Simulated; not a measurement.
# Sb8Br8S8, PBE: a self-consistent calculation at fixed positions

Program: an electronic-structure code (development build), plane waves with its own PAW datasets. The cell is a slab in vacuum. It was generated, and needn't be a real material.

## Input

Lengths are in Å, energies in eV and positions fractional. Keys for the starting density, mixing and convergence are left out.

```yaml
crystal:
  lattice:
    - [3.970852, 0.0, 0.0]
    - [-0.049038, -8.297782, 0.0]
    - [0.0, 0.0, 26.797374]
  atoms:
    - { symbol: Sb, position: [0.660575, 0.136076, 0.348018] }
    - { symbol: Sb, position: [0.650012, 0.108236, 0.705193] }
    - { symbol: Sb, position: [0.190638, 0.862215, 0.254795] }
    - { symbol: Sb, position: [0.186782, 0.89819, 0.614666] }
    - { symbol: Sb, position: [0.695561, 0.622852, 0.075146] }
    - { symbol: Sb, position: [0.656154, 0.624748, 0.438952] }
    - { symbol: Sb, position: [0.236362, 0.397213, 0.176645] }
    - { symbol: Sb, position: [0.176665, 0.398364, 0.525706] }
    - { symbol: Br, position: [0.687335, 0.489353, 0.240605] }
    - { symbol: Br, position: [0.678175, 0.517379, 0.592201] }
    - { symbol: Br, position: [0.272695, 0.496667, 0.00656] }
    - { symbol: Br, position: [0.252101, 0.481699, 0.362782] }
    - { symbol: Br, position: [0.719323, 0.002378, 0.189333] }
    - { symbol: Br, position: [0.663054, 0.025118, 0.54462] }
    - { symbol: Br, position: [0.231222, 0.991792, 0.066124] }
    - { symbol: Br, position: [0.20128, 0.962673, 0.413935] }
    - { symbol: S, position: [0.696123, 0.853781, 0.31677] }
    - { symbol: S, position: [0.629804, 0.833304, 0.677771] }
    - { symbol: S, position: [0.239554, 0.170373, 0.278687] }
    - { symbol: S, position: [0.137905, 0.159279, 0.643662] }
    - { symbol: S, position: [0.748746, 0.347722, 0.106637] }
    - { symbol: S, position: [0.681176, 0.316976, 0.46405] }
    - { symbol: S, position: [0.289703, 0.651784, 0.138384] }
    - { symbol: S, position: [0.163797, 0.668988, 0.494117] }
kpoints:
  mp_grid: { grid: [5, 2, 1], shift: [0.5, 0.0, 0.0] }
magnetization:
  spin_polarized: false
scf:
  occupations: { method: fermi_dirac }
  lower_state_search: "off"
hamiltonian:
  pseudopotentials: { kind: paw }
  xc: pbe
basis:
  ecutwfc: 420
```

## Result

- Free energy: -81363.5016 eV per cell, -3390.1459 eV per atom (its zero depends on the PAW datasets)
- Energy extrapolated to zero smearing: -81363.3695 eV per cell
- Valence electrons: 224
- k-points at the start of the run: 6
- Spin: not polarised

Electrons near each atom are the smooth valence density's integral over a sphere (radii in Å: Sb 1.40, Br 1.40, S 1.32). The spheres may overlap, only waves up to 11 Å⁻¹ are summed, and the values aren't ionic charges.

| Atom | Electrons |
|---|---|
| Sb 1 | 12.89 |
| Sb 2 | 13.03 |
| Sb 3 | 12.89 |
| Sb 4 | 13.06 |
| Sb 5 | 13.02 |
| Sb 6 | 12.94 |
| Sb 7 | 13.03 |
| Sb 8 | 12.99 |
| Br 9 | 6.12 |
| Br 10 | 6.07 |
| Br 11 | 6.02 |
| Br 12 | 6.02 |
| Br 13 | 6.02 |
| Br 14 | 6.02 |
| Br 15 | 5.85 |
| Br 16 | 6.03 |
| S 17 | 5.36 |
| S 18 | 5.36 |
| S 19 | 5.23 |
| S 20 | 5.40 |
| S 21 | 5.25 |
| S 22 | 5.23 |
| S 23 | 5.48 |
| S 24 | 5.46 |

Long-wave Fourier components of the smooth valence density, as its integral over the cell times exp(-iG·r), in electrons:

| h k l | d, Å | Re | Im |
|---|---|---|---|
| 0 0 1 | 26.797 | -52.5 | -56.8 |
| 0 0 2 | 13.399 | 1.82 | -45.5 |
| 0 0 3 | 8.932 | 8.97 | -5.78 |
| 0 1 0 | 8.298 | -1.55 | 2.04 |
| 0 1 1 | 7.926 | -10.4 | 24.0 |
| 0 1 -1 | 7.926 | -19.8 | -14.4 |
| 0 1 2 | 7.054 | -36.4 | 12.8 |
| 0 1 -2 | 7.054 | -43.5 | 6.76 |
| 0 0 4 | 6.699 | -3.80 | 0.90 |
| 0 1 3 | 6.079 | 43.3 | 17.1 |
| 0 1 -3 | 6.079 | 41.5 | -14.0 |
| 0 0 5 | 5.359 | -10.1 | -14.0 |
| 0 1 4 | 5.213 | -5.02 | -2.66 |
| 0 1 -4 | 5.213 | -12.6 | 0.15 |

This state isn't known to be the ground state.
